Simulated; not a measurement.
# NaRhRb2F6, a composed functional: a self-consistent calculation at fixed positions

Program: an electronic-structure code (development build), plane waves with its own PAW datasets. The cell is strained, with displaced atoms. It was generated, and needn't be a real material.

## Input

Lengths are in Å, energies in eV and positions fractional. Keys for the starting density, mixing and convergence are left out.

```yaml
crystal:
  lattice:
    - [0.014481, 4.30231, 4.349618]
    - [4.227103, 0.001107, 4.362992]
    - [4.265604, 4.354185, -0.037394]
  atoms:
    - { symbol: Na, position: [0.475026, 0.494985, 0.545662] }
    - { symbol: Rh, position: [0.988001, 0.048219, 0.993347] }
    - { symbol: Rb, position: [0.279009, 0.270181, 0.249582] }
    - { symbol: Rb, position: [0.765836, 0.732716, 0.744498] }
    - { symbol: F, position: [0.809084, 0.254038, 0.213072] }
    - { symbol: F, position: [0.209169, 0.803298, 0.210437] }
    - { symbol: F, position: [0.194997, 0.795371, 0.742054] }
    - { symbol: F, position: [0.738837, 0.262927, 0.760693] }
    - { symbol: F, position: [0.241427, 0.223196, 0.815083] }
    - { symbol: F, position: [0.748696, 0.775409, 0.250784] }
kpoints:
  mp_grid: { grid: [2, 2, 2], shift: [0, 0, 0] }
magnetization:
  spin_polarized: false
scf:
  occupations: { method: fermi_dirac, width: 0.0318 }
hamiltonian:
  pseudopotentials: { kind: paw }
  xc:
    exchange: pbe
    correlation: pbe
    exx: { coeff: 0.151, omega: 0.208 }
total_charge: -1
basis:
  ecutwfc: 420
```

## Result

The hybrid ran on the mesh above. Its free energy and density were then corrected to a 4×4×4 mesh, by adding the change that a PBE run showed between the two meshes.

- Free energy: -19275.9292 eV per cell, -1927.5929 eV per atom (its zero depends on the PAW datasets)
- Valence electrons: 87
- k-points at the start of the run: 8
- Spin: not polarised

Electrons near each atom are the smooth valence density's integral over a sphere (radii in Å: Na 1.40, Rh 1.40, Rb 1.40, F 0.96). The spheres may overlap, only waves up to 11 Å⁻¹ are summed, and the values aren't ionic charges.

| Atom | Electrons |
|---|---|
| Na 1 | 8.56 |
| Rh 2 | 17.03 |
| Rb 3 | 7.48 |
| Rb 4 | 7.48 |
| F 5 | 6.83 |
| F 6 | 6.79 |
| F 7 | 6.74 |
| F 8 | 6.75 |
| F 9 | 6.81 |
| F 10 | 6.72 |

Long-wave Fourier components of the smooth valence density, as its integral over the cell times exp(-iG·r), in electrons:

| h k l | d, Å | Re | Im |
|---|---|---|---|
| 0 0 1 | 5.029 | 12.2 | 2.63 |
| 1 1 1 | 4.972 | 7.90 | -1.78 |
| 0 1 0 | 4.969 | 9.54 | -4.91 |
| 1 0 0 | 4.949 | 11.9 | 0.13 |
| 1 1 0 | 4.375 | 21.1 | -2.91 |
| 1 0 1 | 4.327 | 21.5 | -1.67 |
| 0 1 1 | 4.239 | 21.1 | -9.27 |
| 0 1 -1 | 3.095 | 15.3 | -4.13 |
| 2 1 1 | 3.059 | 13.5 | -4.10 |
| 1 0 -1 | 3.053 | 15.8 | 1.69 |
| 1 1 2 | 3.047 | 13.7 | -11.8 |
| 1 2 1 | 3.036 | 13.4 | -4.60 |
| 1 -1 0 | 3.010 | 16.0 | -1.34 |
| 1 1 -1 | 2.643 | 3.73 | -7.42 |

This state isn't known to be the ground state.
